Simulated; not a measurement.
# La3Mg3Tl3, a composed functional: a self-consistent calculation at fixed positions

Program: an electronic-structure code (development build), plane waves with its own PAW datasets. The cell is a slab in vacuum. It was generated, and needn't be a real material.

## Input

Lengths are in Å, energies in eV and positions fractional. Keys for the starting density, mixing and convergence are left out.

```yaml
crystal:
  lattice:
    - [7.8724, 0.0, 0.0]
    - [-0.045012, 4.766172, 0.0]
    - [0.0, 0.0, 14.246662]
  atoms:
    - { symbol: La, position: [0.734876, 0.004919, 0.250904] }
    - { symbol: La, position: [0.225699, 0.068888, 0.329721] }
    - { symbol: La, position: [0.361961, 0.001968, 0.073605] }
    - { symbol: Mg, position: [0.588332, 0.56819, 0.410676] }
    - { symbol: Mg, position: [0.054921, 0.535535, 0.161654] }
    - { symbol: Mg, position: [0.67828, 0.504954, 0.05787] }
    - { symbol: Tl, position: [0.940067, 0.985401, 0.07318] }
    - { symbol: Tl, position: [0.94538, 0.554572, 0.363883] }
    - { symbol: Tl, position: [0.461935, 0.54809, 0.219606] }
kpoints:
  mp_grid: { grid: [3, 4, 1], shift: [0.5, 0.0, 0.0] }
magnetization:
  spin_polarized: false
scf:
  occupations: { method: gaussian, width: 0.124 }
  lower_state_search: "off"
hamiltonian:
  pseudopotentials: { kind: paw }
  xc: { exchange: r2scan, correlation: pbe }
basis:
  ecutwfc: 500
```

## Result

- Free energy: -58939.7035 eV per cell, -6548.8559 eV per atom (its zero depends on the PAW datasets)
- Energy extrapolated to zero smearing: -58939.6780 eV per cell
- Valence electrons: 102
- k-points at the start of the run: 7
- Spin: not polarised

Electrons near each atom are the smooth valence density's integral over a sphere (radii in Å: La 1.40, Mg 1.40, Tl 1.40). The spheres may overlap, only waves up to 11 Å⁻¹ are summed, and the values aren't ionic charges.

| Atom | Electrons |
|---|---|
| La 1 | 8.24 |
| La 2 | 8.12 |
| La 3 | 8.16 |
| Mg 4 | 8.77 |
| Mg 5 | 8.93 |
| Mg 6 | 8.81 |
| Tl 7 | 11.43 |
| Tl 8 | 11.41 |
| Tl 9 | 11.52 |

Long-wave Fourier components of the smooth valence density, as the integral over the cell of the density times exp(-iG·r), in electrons:

| h k l | d, Å | Re | Im |
|---|---|---|---|
| 0 0 1 | 14.247 | 15.7 | -68.7 |
| 1 0 0 | 7.872 | 2.12 | 8.84 |
| 0 0 2 | 7.123 | -7.08 | -7.76 |
| 1 0 1 | 6.890 | 5.17 | -0.62 |
| 1 0 -1 | 6.890 | -1.07 | 2.23 |
| 1 0 2 | 5.282 | 0.25 | 5.73 |
| 1 0 -2 | 5.282 | 3.15 | 7.02 |
| 0 1 0 | 4.766 | -13.0 | 9.70 |
| 0 0 3 | 4.749 | 9.53 | -22.9 |
| 0 1 1 | 4.520 | 16.6 | 9.31 |
| 0 1 -1 | 4.520 | 3.59 | -11.8 |
| 1 -1 0 | 4.094 | 11.8 | -8.96 |
| 1 0 3 | 4.066 | 10.9 | -3.62 |
| 1 0 -3 | 4.066 | -3.20 | 12.0 |

This state isn't known to be the ground state.
